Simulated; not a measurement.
# Sr2MoMgO6, PBE: a self-consistent calculation at fixed positions

Program: an electronic-structure code (development build), plane waves with its own PAW datasets. The cell is disordered. It was generated, and needn't be a real material.

## Input

Lengths are in Å, energies in eV and positions fractional. Keys for the starting density, mixing and convergence are left out.

```yaml
crystal:
  lattice:
    - [6.726947, 0.395839, -0.208188]
    - [0.275818, 4.524913, 1.224242]
    - [-0.289498, -0.736344, 4.086238]
  atoms:
    - { symbol: Sr, position: [0.844175, 0.058075, 0.981988] }
    - { symbol: Sr, position: [0.734959, 0.57824, 0.462942] }
    - { symbol: Mo, position: [0.418363, 0.073888, 0.449215] }
    - { symbol: Mg, position: [0.206216, 0.57446, 0.578835] }
    - { symbol: O, position: [0.233856, 0.773876, 0.019288] }
    - { symbol: O, position: [0.086732, 0.0943, 0.589541] }
    - { symbol: O, position: [0.119341, 0.280611, 0.245653] }
    - { symbol: O, position: [0.510437, 0.636047, 0.896544] }
    - { symbol: O, position: [0.400669, 0.514758, 0.213296] }
    - { symbol: O, position: [0.007168, 0.506778, 0.934516] }
kpoints:
  mp_grid: { grid: [3, 4, 5], shift: [0.5, 0.5, 0.0] }
magnetization:
  spin_polarized: false
scf:
  occupations: { method: fermi_dirac }
  lower_state_search: "off"
hamiltonian:
  pseudopotentials: { kind: paw }
  xc: pbe
basis:
  ecutwfc: 420
```

## Result

- Free energy: -17358.9389 eV per cell, -1735.8939 eV per atom (its zero depends on the PAW datasets)
- Energy extrapolated to zero smearing: -17358.8315 eV per cell
- Valence electrons: 80
- k-points at the start of the run: 30
- Spin: not polarised

Electrons near each atom are the smooth valence density's integral over a sphere (radii in Å: Sr 1.40, Mo 1.40, Mg 1.40, O 0.95). The spheres may overlap, only waves up to 11 Å⁻¹ are summed, and the values aren't ionic charges.

| Atom | Electrons |
|---|---|
| Sr 1 | 8.20 |
| Sr 2 | 8.27 |
| Mo 3 | 12.39 |
| Mg 4 | 9.36 |
| O 5 | 5.49 |
| O 6 | 5.55 |
| O 7 | 5.61 |
| O 8 | 5.53 |
| O 9 | 5.59 |
| O 10 | 5.62 |

Long-wave Fourier components of the smooth valence density, as its integral over the cell times exp(-iG·r), in electrons:

| h k l | d, Å | Re | Im |
|---|---|---|---|
| 1 0 0 | 6.655 | 0.63 | -15.2 |
| 0 1 0 | 4.648 | -7.35 | 1.56 |
| 0 0 1 | 4.118 | -5.55 | -2.61 |
| 1 1 0 | 4.039 | -0.12 | -3.74 |
| 1 0 -1 | 3.707 | 8.95 | 0.99 |
| 1 -1 0 | 3.617 | -0.96 | 8.62 |
| 1 0 1 | 3.328 | 3.41 | 11.5 |
| 2 0 0 | 3.327 | -0.16 | 0.57 |
| 0 1 1 | 3.238 | -8.77 | 5.73 |
| 0 1 -1 | 2.947 | 3.55 | 6.49 |
| 1 -1 -1 | 2.926 | -0.33 | 15.0 |
| 1 1 1 | 2.897 | 11.6 | 5.75 |
| 1 1 -1 | 2.871 | 13.4 | -2.23 |
| 2 1 0 | 2.869 | 4.49 | -0.26 |

This state isn't known to be the ground state.
